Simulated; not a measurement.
# CdF2, r2SCAN: a self-consistent calculation at fixed positions

Program: an electronic-structure code (development build), plane waves with its own PAW datasets. The cell is a known structure type with other elements put in, at an estimated volume. It was generated, and needn't be a real material.

## Input

Lengths are in Å, energies in eV and positions fractional. Keys for the starting density, mixing and convergence are left out.

```yaml
crystal:
  lattice:
    - [0.0, 2.750829, 2.750829]
    - [2.750829, 0.0, 2.750829]
    - [2.750829, 2.750829, 0.0]
  atoms:
    - { symbol: Cd, position: [0.0, 0.0, 0.0] }
    - { symbol: F, position: [0.25, 0.25, 0.25] }
    - { symbol: F, position: [0.75, 0.75, 0.75] }
kpoints:
  mp_grid: { grid: [6, 6, 6], shift: [0.0, 0.0, 0.0] }
magnetization:
  spin_polarized: false
scf:
  occupations: { method: fermi_dirac }
  lower_state_search: "off"
hamiltonian:
  pseudopotentials: { kind: paw }
  xc: r2scan
basis:
  ecutwfc: 500
```

## Result

- Free energy: -9889.3274 eV per cell, -3296.4425 eV per atom (its zero depends on the PAW datasets)
- Energy extrapolated to zero smearing: -9889.3274 eV per cell
- Valence electrons: 34
- k-points at the start of the run: 16
- Spin: not polarised

Electrons near each atom are the smooth valence density's integral over a sphere (radii in Å: Cd 1.40, F 0.96). The spheres may overlap, only waves up to 11 Å⁻¹ are summed, and the values aren't ionic charges.

| Atom | Electrons |
|---|---|
| Cd 1 | 18.41 |
| F 2 | 6.71 |
| F 3 | 6.71 |

Long-wave Fourier components of the smooth valence density, as its integral over the cell times exp(-iG·r), in electrons:

| h k l | d, Å | Re | Im |
|---|---|---|---|
| 0 0 1 | 3.176 | 13.9 | 0.00 |
| 0 1 0 | 3.176 | 13.9 | 0.00 |
| 1 0 0 | 3.176 | 13.9 | 0.00 |
| 1 1 1 | 3.176 | 13.9 | 0.00 |
| 0 1 1 | 2.751 | 2.16 | 0.00 |
| 1 0 1 | 2.751 | 2.16 | 0.00 |
| 1 1 0 | 2.751 | 2.16 | 0.00 |
| 1 2 1 | 1.945 | 16.8 | 0.00 |
| 2 1 1 | 1.945 | 16.8 | 0.00 |
| 0 1 -1 | 1.945 | 16.8 | 0.00 |
| 1 0 -1 | 1.945 | 16.8 | 0.00 |
| 1 1 2 | 1.945 | 16.8 | 0.00 |
| 1 -1 0 | 1.945 | 16.8 | 0.00 |
| 0 1 2 | 1.659 | 7.17 | 0.00 |

This state isn't known to be the ground state.
